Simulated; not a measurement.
# Se4Ge4, PBE: a self-consistent calculation at fixed positions

Program: an electronic-structure code (development build), plane waves with its own PAW datasets. The cell is strained, with displaced atoms. It was generated, and needn't be a real material.

## Input

Lengths are in Å, energies in eV and positions fractional. Keys for the starting density, mixing and convergence are left out.

```yaml
crystal:
  lattice:
    - [10.8564, 0.265087, 0.057004]
    - [0.093856, 3.997763, 0.029295]
    - [0.023129, 0.033571, 4.511345]
  atoms:
    - { symbol: Se, position: [0.152233, 0.68877, 0.420753] }
    - { symbol: Se, position: [0.344627, 0.256228, 0.937499] }
    - { symbol: Se, position: [0.660333, 0.745431, 0.005308] }
    - { symbol: Se, position: [0.829755, 0.286498, 0.533903] }
    - { symbol: Ge, position: [0.360141, 0.770277, 0.587427] }
    - { symbol: Ge, position: [0.162471, 0.205228, 0.089633] }
    - { symbol: Ge, position: [0.873421, 0.72269, 0.847769] }
    - { symbol: Ge, position: [0.607413, 0.301419, 0.453328] }
kpoints:
  mp_grid: { grid: [2, 5, 4], shift: [0.0, 0.0, 0.5] }
magnetization:
  spin_polarized: false
scf:
  occupations: { method: fermi_dirac }
  lower_state_search: "off"
hamiltonian:
  pseudopotentials: { kind: paw }
  xc: pbe
basis:
  ecutwfc: 420
```

## Result

- Free energy: -39055.6446 eV per cell, -4881.9556 eV per atom (its zero depends on the PAW datasets)
- Energy extrapolated to zero smearing: -39055.6421 eV per cell
- Valence electrons: 120
- k-points at the start of the run: 20
- Spin: not polarised

Electrons near each atom are the smooth valence density's integral over a sphere (radii in Å: Se 1.40, Ge 1.40). The spheres may overlap, only waves up to 11 Å⁻¹ are summed, and the values aren't ionic charges.

| Atom | Electrons |
|---|---|
| Se 1 | 15.10 |
| Se 2 | 15.34 |
| Se 3 | 14.97 |
| Se 4 | 15.13 |
| Ge 5 | 12.76 |
| Ge 6 | 13.16 |
| Ge 7 | 12.83 |
| Ge 8 | 12.52 |

Long-wave Fourier components of the smooth valence density, as its integral over the cell times exp(-iG·r), in electrons:

| h k l | d, Å | Re | Im |
|---|---|---|---|
| 1 0 0 | 10.847 | -3.18 | -2.58 |
| 2 0 0 | 5.423 | -28.6 | 0.31 |
| 0 0 1 | 4.511 | -3.38 | 7.02 |
| 1 0 1 | 4.180 | -10.2 | -6.19 |
| 1 0 -1 | 4.151 | 5.94 | -0.85 |
| 0 1 0 | 3.994 | -9.36 | 0.14 |
| 1 1 0 | 3.807 | -4.08 | -1.34 |
| 1 -1 0 | 3.691 | 1.09 | -9.76 |
| 3 0 0 | 3.616 | -4.25 | 5.53 |
| 2 0 1 | 3.485 | -37.6 | -1.74 |
| 2 0 -1 | 3.451 | 29.4 | -1.19 |
| 2 1 0 | 3.292 | 3.88 | 3.97 |
| 2 -1 0 | 3.145 | -1.57 | -0.22 |
| 0 1 1 | 3.012 | -0.10 | 0.46 |

This state isn't known to be the ground state.
